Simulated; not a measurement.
# Br11S4Pt2, a composed functional: a self-consistent calculation at fixed positions

Program: an electronic-structure code (development build), plane waves with its own PAW datasets. The cell is a crystal's, with a point defect. It was generated, and needn't be a real material.

## Input

Lengths are in Å, energies in eV and positions fractional. Keys for the starting density, mixing and convergence are left out.

```yaml
crystal:
  lattice:
    - [9.219769, 0.053549, 0.066554]
    - [-0.516588, 6.969531, -0.071243]
    - [-1.184163, -2.232367, 8.211517]
  atoms:
    - { symbol: Br, position: [0.215435, 0.04996, 0.31956] }
    - { symbol: Br, position: [0.721091, 0.019516, 0.275437] }
    - { symbol: Br, position: [0.28123, 0.988914, 0.735396] }
    - { symbol: Br, position: [0.807678, 0.978947, 0.71748] }
    - { symbol: Br, position: [0.136504, 0.30295, 0.058192] }
    - { symbol: Br, position: [0.684056, 0.268539, 0.028981] }
    - { symbol: Br, position: [0.379601, 0.694625, 0.942417] }
    - { symbol: Br, position: [0.901953, 0.705416, 0.939654] }
    - { symbol: S, position: [0.09584, 0.250772, 0.298932] }
    - { symbol: S, position: [0.579091, 0.229205, 0.276924] }
    - { symbol: S, position: [0.416453, 0.756445, 0.687222] }
    - { symbol: S, position: [0.930136, 0.731709, 0.71627] }
    - { symbol: Pt, position: [0.265249, 0.494998, 0.500628] }
    - { symbol: Pt, position: [0.759613, 0.506979, 0.472754] }
    - { symbol: Br, position: [0.125584, 0.373934, 0.665904] }
    - { symbol: Br, position: [0.599671, 0.359396, 0.68776] }
    - { symbol: Br, position: [0.871352, 0.609433, 0.322042] }
kpoints:
  mp_grid: { grid: [2, 3, 3], shift: [0.0, 0.5, 0.0] }
magnetization:
  spin_polarized: false
scf:
  occupations: { method: gaussian, width: 0.0106 }
  lower_state_search: "off"
hamiltonian:
  pseudopotentials: { kind: paw }
  xc: { exchange: pbe, correlation: lda }
basis:
  ecutwfc: 420
```

## Result

- Free energy: -59948.5704 eV per cell, -3526.3865 eV per atom (its zero depends on the PAW datasets)
- Energy extrapolated to zero smearing: -59948.5699 eV per cell
- Valence electrons: 137
- k-points at the start of the run: 10
- Spin: not polarised

Electrons near each atom are the smooth valence density's integral over a sphere (radii in Å: Br 1.40, S 1.32, Pt 1.40). The spheres may overlap, only waves up to 11 Å⁻¹ are summed, and the values aren't ionic charges.

| Atom | Electrons |
|---|---|
| Br 1 | 6.55 |
| Br 2 | 6.29 |
| Br 3 | 6.20 |
| Br 4 | 6.18 |
| Br 5 | 6.06 |
| Br 6 | 5.98 |
| Br 7 | 6.02 |
| Br 8 | 6.28 |
| S 9 | 5.84 |
| S 10 | 5.35 |
| S 11 | 5.42 |
| S 12 | 5.62 |
| Pt 13 | 17.06 |
| Pt 14 | 17.31 |
| Br 15 | 6.22 |
| Br 16 | 5.98 |
| Br 17 | 6.89 |

Long-wave Fourier components of the smooth valence density, as its integral over the cell times exp(-iG·r), in electrons:

| h k l | d, Å | Re | Im |
|---|---|---|---|
| 1 0 0 | 9.086 | 6.26 | 3.09 |
| 0 0 1 | 8.198 | -28.9 | 4.36 |
| 0 1 0 | 6.712 | -27.7 | -6.40 |
| 1 0 -1 | 6.621 | -7.78 | 5.25 |
| 0 1 -1 | 6.059 | 43.4 | 2.38 |
| 1 -1 0 | 5.698 | 0.39 | -4.02 |
| 1 0 1 | 5.664 | 6.59 | -2.21 |
| 1 1 0 | 5.142 | -6.47 | 1.50 |
| 1 1 -1 | 5.085 | 8.83 | -6.00 |
| 1 -1 1 | 4.999 | -8.50 | 2.74 |
| 0 1 1 | 4.617 | 9.20 | 0.68 |
| 2 0 0 | 4.543 | -37.1 | 1.40 |
| 1 -1 -1 | 4.414 | -1.07 | 2.21 |
| 2 0 -1 | 4.265 | 39.5 | -7.99 |

This state isn't known to be the ground state.
